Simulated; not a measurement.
# MgSnNi2, PBE: a self-consistent calculation at fixed positions

Program: an electronic-structure code (development build), plane waves with its own PAW datasets. The cell is strained, with displaced atoms. It was generated, and needn't be a real material.

## Input

Lengths are in Å, energies in eV and positions fractional. Keys for the starting density, mixing and convergence are left out.

```yaml
crystal:
  lattice:
    - [0.039695, 3.010852, 3.03882]
    - [3.071975, 0.021944, 3.056571]
    - [3.099763, 3.056391, -0.005844]
  atoms:
    - { symbol: Mg, position: [0.51298, 0.470152, 0.478873] }
    - { symbol: Sn, position: [0.016384, 0.949398, 0.007135] }
    - { symbol: Ni, position: [0.169187, 0.296106, 0.244572] }
    - { symbol: Ni, position: [0.662033, 0.772592, 0.804297] }
kpoints:
  mp_grid: { grid: [5, 5, 5], shift: [0.0, 0.0, 0.0] }
magnetization:
  spin_polarized: false
scf:
  occupations: { method: fermi_dirac }
  lower_state_search: "off"
hamiltonian:
  pseudopotentials: { kind: paw }
  xc: pbe
basis:
  ecutwfc: 420
```

## Result

- Free energy: -19627.3243 eV per cell, -4906.8311 eV per atom (its zero depends on the PAW datasets)
- Energy extrapolated to zero smearing: -19627.2929 eV per cell
- Valence electrons: 60
- k-points at the start of the run: 63
- Spin: not polarised

Electrons near each atom are the smooth valence density's integral over a sphere (radii in Å: Mg 1.40, Sn 1.40, Ni 1.38). The spheres may overlap, only waves up to 11 Å⁻¹ are summed, and the values aren't ionic charges.

| Atom | Electrons |
|---|---|
| Mg 1 | 9.41 |
| Sn 2 | 12.66 |
| Ni 3 | 17.85 |
| Ni 4 | 17.87 |

Long-wave Fourier components of the smooth valence density, as its integral over the cell times exp(-iG·r), in electrons:

| h k l | d, Å | Re | Im |
|---|---|---|---|
| 0 0 1 | 3.548 | 7.15 | -2.29 |
| 1 1 1 | 3.539 | -0.93 | -0.67 |
| 0 1 0 | 3.505 | -0.86 | 1.92 |
| 1 0 0 | 3.478 | 0.97 | -0.64 |
| 0 1 1 | 3.065 | -10.7 | 14.5 |
| 1 1 0 | 3.050 | -10.9 | -5.99 |
| 1 0 1 | 3.022 | -9.88 | -10.9 |
| 1 1 2 | 2.176 | 32.9 | 3.07 |
| 1 2 1 | 2.167 | 32.8 | 3.94 |
| 1 0 -1 | 2.158 | 28.4 | 12.2 |
| 0 1 -1 | 2.155 | 32.8 | 1.01 |
| 2 1 1 | 2.139 | 28.5 | 15.4 |
| 1 -1 0 | 2.129 | 27.0 | 11.1 |
| 1 2 2 | 1.857 | 3.52 | -1.72 |

This state isn't known to be the ground state.
